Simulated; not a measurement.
# Tl2Os2P2Se6, PBE: a self-consistent calculation at fixed positions

Program: an electronic-structure code (development build), plane waves with its own PAW datasets. The cell is a known structure type with other elements put in, then strained and with its atoms displaced. It was generated, and needn't be a real material.

## Input

Lengths are in Å, energies in eV and positions fractional. Keys for the starting density, mixing and convergence are left out.

```yaml
crystal:
  lattice:
    - [5.685796, 3.358122, -0.058773]
    - [5.777671, -3.515016, -0.078546]
    - [-1.687134, -3.431591, -7.157012]
  atoms:
    - { symbol: Tl, position: [0.062093, 0.275707, 0.774584] }
    - { symbol: Tl, position: [0.94269, 0.714746, 0.238036] }
    - { symbol: Os, position: [0.26358, 0.752769, 0.005454] }
    - { symbol: Os, position: [0.761778, 0.239133, 0.005471] }
    - { symbol: P, position: [0.375065, 0.037144, 0.345495] }
    - { symbol: P, position: [0.6126, 0.975298, 0.647831] }
    - { symbol: Se, position: [0.424087, 0.235708, 0.184369] }
    - { symbol: Se, position: [0.558743, 0.781164, 0.799234] }
    - { symbol: Se, position: [0.991223, 0.820481, 0.666026] }
    - { symbol: Se, position: [0.518971, 0.68654, 0.329266] }
    - { symbol: Se, position: [0.003948, 0.19529, 0.32903] }
    - { symbol: Se, position: [0.473892, 0.318036, 0.675465] }
kpoints:
  mp_grid: { grid: [4, 3, 3], shift: [0.0, 0.0, 0.0] }
magnetization:
  spin_polarized: false
scf:
  occupations: { method: fermi_dirac }
  lower_state_search: "off"
hamiltonian:
  pseudopotentials: { kind: paw }
  xc: pbe
basis:
  ecutwfc: 420
```

## Result

- Free energy: -79976.3070 eV per cell, -6664.6922 eV per atom (its zero depends on the PAW datasets)
- Energy extrapolated to zero smearing: -79976.0750 eV per cell
- Valence electrons: 164
- k-points at the start of the run: 19
- Spin: not polarised

Electrons near each atom are the smooth valence density's integral over a sphere (radii in Å: Tl 1.40, Os 1.40, P 1.39, Se 1.40). The spheres may overlap, only waves up to 11 Å⁻¹ are summed, and the values aren't ionic charges.

| Atom | Electrons |
|---|---|
| Tl 1 | 11.18 |
| Tl 2 | 11.16 |
| Os 3 | 14.54 |
| Os 4 | 14.55 |
| P 5 | 5.60 |
| P 6 | 5.67 |
| Se 7 | 15.19 |
| Se 8 | 15.26 |
| Se 9 | 15.19 |
| Se 10 | 15.27 |
| Se 11 | 15.29 |
| Se 12 | 15.25 |

Long-wave Fourier components of the smooth valence density, as its integral over the cell times exp(-iG·r), in electrons:

| h k l | d, Å | Re | Im |
|---|---|---|---|
| 0 0 1 | 7.167 | 8.80 | -0.65 |
| 0 1 0 | 5.712 | 7.86 | -0.96 |
| 1 0 -1 | 5.601 | -0.02 | 0.35 |
| 1 1 0 | 5.585 | 11.4 | -1.89 |
| 0 1 1 | 5.268 | -8.50 | 0.05 |
| 1 0 0 | 5.151 | -11.1 | -2.01 |
| 1 1 -1 | 4.979 | 24.5 | -0.69 |
| 1 1 1 | 3.993 | 2.45 | -0.96 |
| 0 1 -1 | 3.947 | 5.58 | -4.59 |
| 1 0 -2 | 3.922 | 7.60 | -1.16 |
| 0 0 2 | 3.584 | -40.2 | -2.16 |
| 0 1 2 | 3.528 | -9.70 | -0.98 |
| 1 0 1 | 3.483 | -8.40 | -2.45 |
| 1 -1 -1 | 3.436 | -23.8 | 0.55 |

This state isn't known to be the ground state.
